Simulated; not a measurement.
# Si2Ag, a composed functional: a self-consistent calculation at fixed positions

Program: an electronic-structure code (development build), plane waves with its own PAW datasets. The cell is a known structure type with other elements put in, then strained and with its atoms displaced. It was generated, and needn't be a real material.

## Input

Lengths are in Å, energies in eV and positions fractional. Keys for the starting density, mixing and convergence are left out.

```yaml
crystal:
  lattice:
    - [3.574724, 0.028685, -0.043879]
    - [-1.76252, 3.046017, 0.022297]
    - [-0.04739, 0.000445, 3.795469]
  atoms:
    - { symbol: Si, position: [0.276058, 0.724419, 0.451601] }
    - { symbol: Si, position: [0.661273, 0.2865, 0.457435] }
    - { symbol: Ag, position: [0.044467, 0.046243, 0.024878] }
kpoints:
  mp_grid: { grid: [6, 6, 5], shift: [0.0, 0.0, 0.5] }
magnetization:
  spin_polarized: false
scf:
  occupations: { method: fermi_dirac }
  lower_state_search: "off"
hamiltonian:
  pseudopotentials: { kind: paw }
  xc: { exchange: { rpbe: 0.77, b88: 0.23 }, correlation: lyp }
basis:
  ecutwfc: 420
```

## Result

- Free energy: -8869.8127 eV per cell, -2956.6042 eV per atom (its zero depends on the PAW datasets)
- Energy extrapolated to zero smearing: -8869.7956 eV per cell
- Valence electrons: 27
- k-points at the start of the run: 92
- Spin: not polarised

Electrons near each atom are the smooth valence density's integral over a sphere (radii in Å: Si 1.40, Ag 1.40). The spheres may overlap, only waves up to 11 Å⁻¹ are summed, and the values aren't ionic charges.

| Atom | Electrons |
|---|---|
| Si 1 | 4.68 |
| Si 2 | 4.60 |
| Ag 3 | 18.42 |

Long-wave Fourier components of the smooth valence density, as its integral over the cell times exp(-iG·r), in electrons:

| h k l | d, Å | Re | Im |
|---|---|---|---|
| 0 0 1 | 3.795 | 10.7 | -3.33 |
| 1 0 0 | 3.108 | 11.5 | -3.77 |
| 1 -1 0 | 3.064 | 10.7 | -0.36 |
| 0 1 0 | 3.060 | 11.9 | -3.65 |
| 1 0 -1 | 2.430 | 10.9 | -1.31 |
| 1 -1 -1 | 2.410 | 11.2 | 1.70 |
| 0 1 1 | 2.383 | 9.44 | -4.47 |
| 0 1 -1 | 2.381 | 10.3 | -1.39 |
| 1 0 1 | 2.380 | 9.65 | -4.25 |
| 1 -1 1 | 2.360 | 10.9 | -1.09 |
| 0 0 2 | 1.897 | 7.47 | -2.33 |
| 2 -1 0 | 1.787 | 6.56 | -1.97 |
| 1 1 0 | 1.784 | 5.27 | -3.87 |
| 1 -2 0 | 1.760 | 6.26 | 1.96 |

This state isn't known to be the ground state.
